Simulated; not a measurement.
# W4Mg4, a composed functional +U: a self-consistent calculation at fixed positions

Program: an electronic-structure code (development build), plane waves with its own PAW datasets. The cell is a slab in vacuum. It was generated, and needn't be a real material.

## Input

Lengths are in Å, energies in eV and positions fractional. Keys for the starting density, mixing and convergence are left out.

```yaml
crystal:
  lattice:
    - [4.602948, 0.0, 0.0]
    - [0.000578, 5.565953, 0.0]
    - [0.0, 0.0, 24.88887977]
  atoms:
    - { symbol: W, position: [0.025199, 0.191483, 0.35567503] }
    - { symbol: W, position: [0.074955, 0.224899, 0.54801] }
    - { symbol: W, position: [0.058361, 0.877007, 0.4564254] }
    - { symbol: W, position: [0.937927, 0.884233, 0.65848202] }
    - { symbol: Mg, position: [0.412178, 0.663219, 0.34151798] }
    - { symbol: Mg, position: [0.504757, 0.761523, 0.53941922] }
    - { symbol: Mg, position: [0.538044, 0.343857, 0.46409221] }
    - { symbol: Mg, position: [0.482858, 0.30333, 0.63785135] }
kpoints:
  mp_grid: { grid: [4, 3, 1], shift: [0.0, 0.0, 0.0] }
magnetization:
  spin_polarized: false
scf:
  occupations: { method: fermi_dirac }
  lower_state_search: "off"
hamiltonian:
  pseudopotentials: { kind: paw }
  xc: { exchange: { slater: 0.44, rpbe: 0.56 }, correlation: lda }
  hubbard:
    projectors: all-electron-ortho-atomic
    sites: [{ species: W, l: d, u_eff: 0.57 }]
efield:
  axis: 3
  dipole_correction: true
basis:
  ecutwfc: 420
```

## Result

- Free energy: -48977.0835 eV per cell, -6122.1354 eV per atom (its zero depends on the PAW datasets)
- Energy extrapolated to zero smearing: -48976.7908 eV per cell
- Valence electrons: 96
- k-points at the start of the run: 7
- Spin: not polarised

Electrons near each atom are the smooth valence density's integral over a sphere (radii in Å: W 1.40, Mg 1.40). The spheres may overlap, only waves up to 11 Å⁻¹ are summed, and the values aren't ionic charges.

| Atom | Electrons |
|---|---|
| W 1 | 11.85 |
| W 2 | 11.89 |
| W 3 | 11.87 |
| W 4 | 11.83 |
| Mg 5 | 8.64 |
| Mg 6 | 8.72 |
| Mg 7 | 8.70 |
| Mg 8 | 8.71 |

Eigenvalues of the Hubbard occupation matrices (for one spin):

- W 1 5d: 0.34 0.45 0.50 0.57 0.65
- W 2 5d: 0.44 0.46 0.52 0.57 0.60
- W 3 5d: 0.45 0.47 0.49 0.55 0.58
- W 4 5d: 0.32 0.39 0.42 0.61 0.72

Long-wave Fourier components of the smooth valence density, as its integral over the cell times exp(-iG·r), in electrons:

| h k l | d, Å | Re | Im |
|---|---|---|---|
| 0 0 1 | 24.889 | -73.8 | 0.53 |
| 0 0 2 | 12.444 | 25.6 | -0.94 |
| 0 0 3 | 8.296 | 10.6 | 1.31 |
| 0 0 4 | 6.222 | -12.8 | -1.55 |
| 0 1 0 | 5.566 | 11.1 | -5.85 |
| 0 1 1 | 5.432 | -8.67 | 10.5 |
| 0 1 -1 | 5.432 | -7.93 | 0.41 |
| 0 1 2 | 5.081 | 1.36 | -7.62 |
| 0 1 -2 | 5.081 | 3.42 | 0.76 |
| 0 0 5 | 4.978 | -8.96 | 1.08 |
| 0 1 3 | 4.622 | 5.09 | -3.00 |
| 0 1 -3 | 4.622 | -1.89 | 0.83 |
| 1 0 0 | 4.603 | 7.09 | -9.32 |
| 1 0 1 | 4.526 | -11.2 | 7.30 |

This state isn't known to be the ground state.
